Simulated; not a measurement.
# Zr2Pd5Si6, r2SCAN: a self-consistent calculation at fixed positions

Program: an electronic-structure code (development build), plane waves with its own PAW datasets. The cell is a crystal's, with a point defect. It was generated, and needn't be a real material.

## Input

Lengths are in Å, energies in eV and positions fractional. Keys for the starting density, mixing and convergence are left out.

```yaml
crystal:
  lattice:
    - [3.819218, 0.020334, -0.042175]
    - [1.868141, -7.860763, -0.019242]
    - [0.077864, 0.001671, -6.829562]
  atoms:
    - { symbol: Zr, position: [0.071129, 0.98266, 0.732022] }
    - { symbol: Zr, position: [0.948845, 0.011769, 0.238961] }
    - { symbol: Pd, position: [0.168103, 0.671103, 0.460227] }
    - { symbol: Pd, position: [0.8034, 0.356171, 0.52185] }
    - { symbol: Pd, position: [0.176907, 0.635718, 0.008454] }
    - { symbol: Pd, position: [0.64787, 0.674903, 0.754478] }
    - { symbol: Pd, position: [0.289391, 0.335659, 0.223797] }
    - { symbol: Si, position: [0.481997, 0.185203, 0.016631] }
    - { symbol: Si, position: [0.53342, 0.849419, 0.440994] }
    - { symbol: Si, position: [0.560035, 0.852329, 0.040954] }
    - { symbol: Si, position: [0.450851, 0.172709, 0.496789] }
    - { symbol: Si, position: [0.277467, 0.462252, 0.799702] }
    - { symbol: Si, position: [0.714936, 0.491009, 0.268564] }
kpoints:
  mp_grid: { grid: [5, 3, 3], shift: [0.5, 0.0, 0.5] }
magnetization:
  spin_polarized: false
scf:
  occupations: { method: cold, width: 0.0285 }
  lower_state_search: "off"
hamiltonian:
  pseudopotentials: { kind: paw }
  xc: r2scan
basis:
  ecutwfc: 500
```

## Result

- Free energy: -47154.5735 eV per cell, -3627.2749 eV per atom (its zero depends on the PAW datasets)
- Energy extrapolated to zero smearing: -47154.5733 eV per cell
- Valence electrons: 138
- k-points at the start of the run: 23
- Spin: not polarised

Electrons near each atom are the smooth valence density's integral over a sphere (radii in Å: Zr 1.40, Pd 1.40, Si 1.40). The spheres may overlap, only waves up to 11 Å⁻¹ are summed, and the values aren't ionic charges.

| Atom | Electrons |
|---|---|
| Zr 1 | 9.92 |
| Zr 2 | 10.32 |
| Pd 3 | 17.58 |
| Pd 4 | 17.84 |
| Pd 5 | 17.84 |
| Pd 6 | 17.67 |
| Pd 7 | 18.24 |
| Si 8 | 4.55 |
| Si 9 | 3.88 |
| Si 10 | 3.65 |
| Si 11 | 3.89 |
| Si 12 | 4.07 |
| Si 13 | 4.24 |

Long-wave Fourier components of the smooth valence density, as its integral over the cell times exp(-iG·r), in electrons:

| h k l | d, Å | Re | Im |
|---|---|---|---|
| 0 1 0 | 7.871 | -24.1 | 13.6 |
| 0 0 1 | 6.828 | -12.3 | -4.96 |
| 0 1 -1 | 5.159 | 25.3 | 7.53 |
| 0 1 1 | 5.157 | -17.4 | 8.98 |
| 0 2 0 | 3.935 | -12.1 | -8.60 |
| 1 0 0 | 3.720 | 11.8 | -13.8 |
| 1 1 0 | 3.702 | 13.6 | 9.97 |
| 0 0 2 | 3.414 | 0.94 | -3.28 |
| 0 2 -1 | 3.410 | -7.67 | -12.8 |
| 0 2 1 | 3.409 | 21.0 | -13.0 |
| 1 0 1 | 3.297 | -24.6 | -18.7 |
| 1 1 1 | 3.284 | 15.3 | 16.3 |
| 1 0 -1 | 3.237 | 13.6 | -8.36 |
| 1 1 -1 | 3.225 | -35.2 | 11.8 |

This state isn't known to be the ground state.
